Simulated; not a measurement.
# Ni2Sb2S2, a composed functional: a self-consistent calculation at fixed positions

Program: an electronic-structure code (development build), plane waves with its own PAW datasets. The cell is a known structure type with other elements put in, then strained and with its atoms displaced. It was generated, and needn't be a real material.

## Input

Lengths are in Å, energies in eV and positions fractional. Keys for the starting density, mixing and convergence are left out.

```yaml
crystal:
  lattice:
    - [4.961513, -0.005046, 0.038193]
    - [-0.006064, 5.796078, -0.076593]
    - [0.015272, -0.046624, 3.576629]
  atoms:
    - { symbol: Ni, position: [0.221893, 0.993825, 0.222087], spin: 2.0 }
    - { symbol: Ni, position: [0.734697, 0.473385, 0.750404], spin: 2.0 }
    - { symbol: Sb, position: [0.998818, 0.383109, 0.268319], spin: 0.0 }
    - { symbol: Sb, position: [0.933684, 0.900183, 0.745942], spin: 0.0 }
    - { symbol: S, position: [0.389241, 0.638523, 0.260335], spin: 0.0 }
    - { symbol: S, position: [0.554824, 0.194758, 0.696207], spin: 0.0 }
kpoints:
  mp_grid: { grid: [2, 2, 3], shift: [0, 0, 0] }
magnetization:
  spin_polarized: true
scf:
  occupations: { method: fermi_dirac }
hamiltonian:
  pseudopotentials: { kind: paw }
  xc: { exchange: pbe, correlation: pbe, exx: { coeff: 0.054 } }
basis:
  ecutwfc: 420
```

## Result

The hybrid ran on the mesh above. Its free energy and density were then corrected to a 4×3×5 mesh, by adding the change that a PBE run showed between the two meshes.

- Free energy: -26452.8017 eV per cell, -4408.8003 eV per atom (its zero depends on the PAW datasets)
- Valence electrons: 78
- k-points at the start of the run: 8
- Spin: collinear, with every site's spin moment under 0.01 μB

Electrons near each atom are the smooth valence density's integral over a sphere (radii in Å: Ni 1.38, Sb 1.40, S 1.32). The spheres may overlap, only waves up to 11 Å⁻¹ are summed, and the values aren't ionic charges.

| Atom | Electrons |
|---|---|
| Ni 1 | 18.08 |
| Ni 2 | 18.73 |
| Sb 3 | 13.45 |
| Sb 4 | 13.24 |
| S 5 | 5.40 |
| S 6 | 5.86 |

Long-wave Fourier components of the smooth valence density, as its integral over the cell times exp(-iG·r), in electrons:

| h k l | d, Å | Re | Im |
|---|---|---|---|
| 0 1 0 | 5.795 | -0.39 | -4.00 |
| 1 0 0 | 4.961 | 16.6 | 3.74 |
| 1 -1 0 | 3.772 | 1.12 | -24.2 |
| 1 1 0 | 3.765 | 8.20 | -24.2 |
| 0 0 1 | 3.575 | -0.12 | 0.13 |
| 0 1 -1 | 3.079 | 6.76 | 12.0 |
| 0 1 1 | 3.008 | -1.26 | -9.39 |
| 1 0 1 | 2.917 | -32.1 | -7.23 |
| 0 2 0 | 2.897 | 27.3 | 18.1 |
| 1 0 -1 | 2.884 | 32.1 | 2.04 |
| 1 -1 1 | 2.630 | 11.8 | 7.13 |
| 1 1 -1 | 2.603 | 15.0 | -10.6 |
| 1 1 1 | 2.582 | -13.0 | 5.88 |
| 1 -1 -1 | 2.562 | -9.00 | -11.7 |

This state isn't known to be the ground state.
